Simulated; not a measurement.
# MgI2, r2SCAN: a self-consistent calculation at fixed positions

Program: an electronic-structure code (development build), plane waves with its own PAW datasets. The cell matches entry 2013551 of the Crystallography Open Database, at 1.034 times its volume per atom.

## Input

Lengths are in Å, energies in eV and positions fractional. Keys for the starting density, mixing and convergence are left out.

```yaml
crystal:
  lattice:
    - [4.200768, 0.0, 0.0]
    - [-2.100384, 3.637972, 0.0]
    - [0.0, 0.0, 6.939757]
  atoms:
    - { symbol: Mg, position: [0.0, 0.0, 0.0] }
    - { symbol: I, position: [0.3333, 0.6667, 0.75763] }
    - { symbol: I, position: [0.6667, 0.3333, 0.24237] }
kpoints:
  mp_grid: { grid: [5, 5, 3], shift: [0.0, 0.0, 0.5] }
magnetization:
  spin_polarized: false
scf:
  occupations: { method: fermi_dirac, width: 0.046 }
  lower_state_search: "off"
hamiltonian:
  pseudopotentials: { kind: paw }
  xc: r2scan
basis:
  ecutwfc: 500
```

## Result

- Free energy: -16986.1299 eV per cell, -5662.0433 eV per atom (its zero depends on the PAW datasets)
- Energy extrapolated to zero smearing: -16986.1299 eV per cell
- Valence electrons: 44
- k-points at the start of the run: 24
- Spin: not polarised

Electrons near each atom are the smooth valence density's integral over a sphere (radii in Å: Mg 1.40, I 1.40). The spheres may overlap, only waves up to 11 Å⁻¹ are summed, and the values aren't ionic charges.

| Atom | Electrons |
|---|---|
| Mg 1 | 8.73 |
| I 2 | 15.13 |
| I 3 | 15.13 |

Long-wave Fourier components of the smooth valence density, as its integral over the cell times exp(-iG·r), in electrons:

| h k l | d, Å | Re | Im |
|---|---|---|---|
| 0 0 1 | 6.940 | 10.5 | 0.00 |
| 0 1 0 | 3.638 | -4.18 | 0.00 |
| 1 0 0 | 3.638 | -4.18 | 0.00 |
| 1 -1 0 | 3.638 | -4.19 | 0.00 |
| 0 0 2 | 3.470 | -15.1 | 0.00 |
| 0 1 1 | 3.222 | -11.9 | 0.00 |
| 0 1 -1 | 3.222 | 25.3 | 0.00 |
| 1 0 1 | 3.222 | 25.3 | 0.00 |
| 1 0 -1 | 3.222 | -11.9 | 0.00 |
| 1 -1 1 | 3.222 | -11.9 | 0.00 |
| 1 -1 -1 | 3.222 | 25.2 | 0.00 |
| 0 1 2 | 2.511 | 13.4 | 0.00 |
| 0 1 -2 | 2.511 | 16.4 | 0.00 |
| 1 0 2 | 2.511 | 16.4 | 0.00 |

This state isn't known to be the ground state.
